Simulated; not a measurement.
# O6Ba2Mn2N, r2SCAN with spin-orbit coupling: a self-consistent calculation at fixed positions

Program: an electronic-structure code (development build), plane waves with its own PAW datasets. The cell is a crystal's, with a point defect. It was generated, and needn't be a real material.

## Input

Lengths are in Å, energies in eV and positions fractional. Keys for the starting density, mixing and convergence are left out.

```yaml
crystal:
  lattice:
    - [5.663124, 0.001457, 0.000636]
    - [-2.830301, 4.901948, -0.000268]
    - [0.000537, 4.9e-05, 4.781823]
  atoms:
    - { symbol: O, position: [0.1511, 0.289581, 0.251315] }
    - { symbol: O, position: [0.857951, 0.150982, 0.746329] }
    - { symbol: O, position: [0.696359, 0.8619, 0.239368] }
    - { symbol: O, position: [0.865873, 0.724416, 0.742892] }
    - { symbol: O, position: [0.145464, 0.858107, 0.225089] }
    - { symbol: O, position: [0.294338, 0.152462, 0.751838] }
    - { symbol: Ba, position: [0.331249, 0.652411, 0.731851] }
    - { symbol: Ba, position: [0.667671, 0.308499, 0.250564] }
    - { symbol: Mn, position: [0.016094, 0.012518, 0.001828] }
    - { symbol: Mn, position: [0.992486, 0.988571, 0.501974] }
    - { symbol: "N", position: [0.234226, 0.506796, 0.272491] }
kpoints:
  mp_grid: { grid: [4, 4, 4], shift: [0.0, 0.0, 0.5] }
magnetization:
  noncollinear: true
  spin_orbit: true
scf:
  occupations: { method: fermi_dirac }
hamiltonian:
  pseudopotentials: { kind: paw_fr }
  xc: r2scan
total_charge: -1
basis:
  ecutwfc: 500
```

## Result

- Free energy: -23491.3212 eV per cell, -2135.5747 eV per atom (its zero depends on the PAW datasets)
- Energy extrapolated to zero smearing: -23491.2218 eV per cell
- Valence electrons: 92
- k-points at the start of the run: 32
- Spin: spinor wavefunctions, with every site's spin moment under 0.01 μB

Electrons near each atom are the smooth valence density's integral over a sphere (radii in Å: O 0.95, Ba 1.40, Mn 1.40, N 1.02). The spheres may overlap, only waves up to 11 Å⁻¹ are summed, and the values aren't ionic charges.

| Atom | Electrons |
|---|---|
| O 1 | 6.65 |
| O 2 | 5.79 |
| O 3 | 5.75 |
| O 4 | 5.84 |
| O 5 | 5.82 |
| O 6 | 5.80 |
| Ba 7 | 7.57 |
| Ba 8 | 7.42 |
| Mn 9 | 17.07 |
| Mn 10 | 16.78 |
| N 11 | 6.32 |

Long-wave Fourier components of the smooth valence density, as its integral over the cell times exp(-iG·r), in electrons:

| h k l | d, Å | Re | Im |
|---|---|---|---|
| 1 0 0 | 4.905 | 29.8 | -5.42 |
| 1 -1 0 | 4.903 | 28.4 | 4.78 |
| 0 1 0 | 4.903 | 26.4 | -0.61 |
| 0 0 1 | 4.782 | -0.47 | -3.86 |
| 1 0 1 | 3.424 | -1.79 | -0.71 |
| 1 0 -1 | 3.424 | 2.22 | -1.87 |
| 1 -1 1 | 3.424 | 2.61 | 0.50 |
| 0 1 1 | 3.423 | 0.47 | 1.07 |
| 0 1 -1 | 3.423 | 2.55 | -3.80 |
| 1 -1 -1 | 3.423 | -2.26 | -3.26 |
| 2 -1 0 | 2.832 | 21.3 | -2.37 |
| 1 1 0 | 2.831 | 18.7 | 3.91 |
| 1 -2 0 | 2.830 | 19.7 | -4.59 |
| 2 0 0 | 2.453 | 2.96 | -1.55 |

A later search on this cell and these settings reached a state 152 meV per atom lower, so the state above isn't the ground state.
